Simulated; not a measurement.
# PbAu2, r2SCAN: a self-consistent calculation at fixed positions

Program: an electronic-structure code (development build), plane waves with its own PAW datasets. The cell is a known structure type with other elements put in, at an estimated volume. It was generated, and needn't be a real material.

## Input

Lengths are in Å, energies in eV and positions fractional. Keys for the starting density, mixing and convergence are left out.

```yaml
crystal:
  lattice:
    - [3.838184, 0.0, 0.0]
    - [-1.919092, 3.323968, 0.0]
    - [0.0, 0.0, 5.669475]
  atoms:
    - { symbol: Pb, position: [0.0, 0.0, 0.0] }
    - { symbol: Au, position: [0.3333, 0.6667, 0.2] }
    - { symbol: Au, position: [0.6667, 0.3333, 0.8] }
kpoints:
  mp_grid: { grid: [5, 5, 3], shift: [0.0, 0.0, 0.5] }
magnetization:
  spin_polarized: false
scf:
  occupations: { method: fermi_dirac }
  lower_state_search: "off"
hamiltonian:
  pseudopotentials: { kind: paw }
  xc: r2scan
basis:
  ecutwfc: 500
```

## Result

- Free energy: -38243.4949 eV per cell, -12747.8316 eV per atom (its zero depends on the PAW datasets)
- Energy extrapolated to zero smearing: -38243.4702 eV per cell
- Valence electrons: 52
- k-points at the start of the run: 24
- Spin: not polarised

Electrons near each atom are the smooth valence density's integral over a sphere (radii in Å: Pb 1.40, Au 1.40). The spheres may overlap, only waves up to 11 Å⁻¹ are summed, and the values aren't ionic charges.

| Atom | Electrons |
|---|---|
| Pb 1 | 12.78 |
| Au 2 | 18.17 |
| Au 3 | 18.17 |

Long-wave Fourier components of the smooth valence density, as its integral over the cell times exp(-iG·r), in electrons:

| h k l | d, Å | Re | Im |
|---|---|---|---|
| 0 0 1 | 5.670 | 21.6 | 0.00 |
| 0 1 0 | 3.324 | -4.48 | 0.00 |
| 1 0 0 | 3.324 | -4.48 | 0.00 |
| 1 -1 0 | 3.324 | -4.49 | 0.00 |
| 0 1 1 | 2.868 | 22.1 | 0.00 |
| 0 1 -1 | 2.868 | -15.0 | 0.00 |
| 1 0 1 | 2.868 | -15.0 | 0.00 |
| 1 0 -1 | 2.868 | 22.1 | 0.00 |
| 1 -1 1 | 2.868 | 22.1 | 0.00 |
| 1 -1 -1 | 2.868 | -15.0 | 0.00 |
| 0 0 2 | 2.835 | -10.9 | 0.00 |
| 0 1 2 | 2.157 | 19.6 | 0.00 |
| 0 1 -2 | 2.157 | 3.02 | 0.00 |
| 1 0 2 | 2.157 | 3.02 | 0.00 |

This state isn't known to be the ground state.
